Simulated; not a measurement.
# Co2Yb2B4, a composed functional: a self-consistent calculation at fixed positions

Program: an electronic-structure code (development build), plane waves with its own PAW datasets. The cell is a known structure type with other elements put in, at an estimated volume. It was generated, and needn't be a real material.

## Input

Lengths are in Å, energies in eV and positions fractional. Keys for the starting density, mixing and convergence are left out.

```yaml
crystal:
  lattice:
    - [3.57278737, 0.0, 0.0]
    - [1.78639368, -7.26786266, 0.0]
    - [0.0, 0.0, -3.53157668]
  atoms:
    - { symbol: Co, position: [0.66, 0.68, 0.25] }
    - { symbol: Co, position: [0.34, 0.32, 0.75] }
    - { symbol: Yb, position: [0.102, 0.796, 0.75] }
    - { symbol: Yb, position: [0.898, 0.204, 0.25] }
    - { symbol: B, position: [0.473, 0.054, 0.75] }
    - { symbol: B, position: [0.527, 0.946, 0.25] }
    - { symbol: B, position: [0.252, 0.496, 0.25] }
    - { symbol: B, position: [0.748, 0.504, 0.75] }
kpoints:
  mp_grid: { grid: [5, 3, 5], shift: [0.5, 0.5, 0.0] }
magnetization:
  spin_polarized: false
scf:
  occupations: { method: fermi_dirac, width: 0.0144 }
  lower_state_search: "off"
hamiltonian:
  pseudopotentials: { kind: paw }
  xc: { exchange: { pbe: 0.8, rpw86: 0.2 }, correlation: pbe }
basis:
  ecutwfc: 420
```

## Result

- Free energy: -38506.0182 eV per cell, -4813.2523 eV per atom (its zero depends on the PAW datasets)
- Energy extrapolated to zero smearing: -38506.0153 eV per cell
- Valence electrons: 94
- k-points at the start of the run: 24
- Spin: not polarised

Electrons near each atom are the smooth valence density's integral over a sphere (radii in Å: Co 1.39, Yb 1.40, B 1.15). The spheres may overlap, only waves up to 11 Å⁻¹ are summed, and the values aren't ionic charges.

| Atom | Electrons |
|---|---|
| Co 1 | 17.34 |
| Co 2 | 17.34 |
| Yb 3 | 22.36 |
| Yb 4 | 22.36 |
| B 5 | 2.98 |
| B 6 | 2.98 |
| B 7 | 2.65 |
| B 8 | 2.65 |

Long-wave Fourier components of the smooth valence density, as its integral over the cell times exp(-iG·r), in electrons:

| h k l | d, Å | Re | Im |
|---|---|---|---|
| 0 1 0 | 7.268 | -1.28 | 0.00 |
| 0 2 0 | 3.634 | -41.9 | 0.00 |
| 1 1 0 | 3.470 | 10.6 | 0.00 |
| 1 0 0 | 3.470 | 10.6 | 0.00 |
| 0 1 1 | 3.176 | -8.06 | 0.00 |
| 0 1 -1 | 3.176 | 8.06 | 0.00 |
| 1 2 0 | 2.876 | 11.3 | 0.00 |
| 1 -1 0 | 2.876 | 11.3 | 0.00 |
| 0 2 1 | 2.533 | -32.2 | 0.00 |
| 0 2 -1 | 2.533 | 32.2 | 0.00 |
| 1 0 1 | 2.475 | 34.7 | 0.00 |
| 1 0 -1 | 2.475 | -34.7 | 0.00 |
| 1 1 1 | 2.475 | -34.6 | 0.00 |
| 1 1 -1 | 2.475 | 34.6 | 0.00 |

This state isn't known to be the ground state.
